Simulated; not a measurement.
# K4Sb4Ni2, PBE: a self-consistent calculation at fixed positions

Program: an electronic-structure code (development build), plane waves with its own PAW datasets. The cell is a known structure type with other elements put in, then strained and with its atoms displaced. It was generated, and needn't be a real material.

## Input

Lengths are in Å, energies in eV and positions fractional. Keys for the starting density, mixing and convergence are left out.

```yaml
crystal:
  lattice:
    - [6.584539, -0.078595, -0.052976]
    - [3.374754, -7.26482, -0.027781]
    - [0.046069, -0.001072, -6.054251]
  atoms:
    - { symbol: K, position: [0.440085, 0.18507, 0.767013] }
    - { symbol: K, position: [0.58205, 0.817097, 0.262002] }
    - { symbol: K, position: [0.792643, 0.427053, 0.746537] }
    - { symbol: K, position: [0.229416, 0.570857, 0.232573] }
    - { symbol: Sb, position: [0.294018, 0.797388, 0.716058] }
    - { symbol: Sb, position: [0.696091, 0.191485, 0.238502] }
    - { symbol: Sb, position: [0.095074, 0.193611, 0.256625] }
    - { symbol: Sb, position: [0.915307, 0.80293, 0.758325] }
    - { symbol: Ni, position: [0.008402, 0.986874, 0.976228] }
    - { symbol: Ni, position: [0.010796, 0.007301, 0.545393] }
kpoints:
  mp_grid: { grid: [3, 3, 3], shift: [0.0, 0.0, 0.5] }
magnetization:
  spin_polarized: false
scf:
  occupations: { method: fermi_dirac }
  lower_state_search: "off"
hamiltonian:
  pseudopotentials: { kind: paw }
  xc: pbe
basis:
  ecutwfc: 420
```

## Result

- Free energy: -43769.6553 eV per cell, -4376.9655 eV per atom (its zero depends on the PAW datasets)
- Energy extrapolated to zero smearing: -43769.6471 eV per cell
- Valence electrons: 132
- k-points at the start of the run: 14
- Spin: not polarised

Electrons near each atom are the smooth valence density's integral over a sphere (radii in Å: K 1.40, Sb 1.40, Ni 1.38). The spheres may overlap, only waves up to 11 Å⁻¹ are summed, and the values aren't ionic charges.

| Atom | Electrons |
|---|---|
| K 1 | 7.86 |
| K 2 | 7.86 |
| K 3 | 7.86 |
| K 4 | 7.87 |
| Sb 5 | 13.59 |
| Sb 6 | 13.27 |
| Sb 7 | 13.27 |
| Sb 8 | 13.52 |
| Ni 9 | 17.99 |
| Ni 10 | 18.13 |

Long-wave Fourier components of the smooth valence density, as its integral over the cell times exp(-iG·r), in electrons:

| h k l | d, Å | Re | Im |
|---|---|---|---|
| 0 1 0 | 7.224 | 44.3 | 0.89 |
| 0 0 1 | 6.054 | -0.29 | 6.96 |
| 1 1 0 | 6.044 | 40.8 | 0.71 |
| 1 0 0 | 5.938 | 36.8 | -2.22 |
| 0 1 1 | 4.640 | -26.4 | 4.80 |
| 0 1 -1 | 4.640 | 25.6 | -6.56 |
| 1 1 1 | 4.308 | -4.83 | 14.4 |
| 1 0 1 | 4.269 | 3.25 | 10.9 |
| 1 1 -1 | 4.247 | 3.31 | -1.13 |
| 1 0 -1 | 4.210 | -1.59 | -5.81 |
| 1 2 0 | 3.931 | 22.0 | 1.49 |
| 1 -1 0 | 3.844 | 18.5 | -2.51 |
| 0 2 0 | 3.612 | -3.29 | -0.15 |
| 1 2 1 | 3.311 | -31.9 | 8.83 |

This state isn't known to be the ground state.
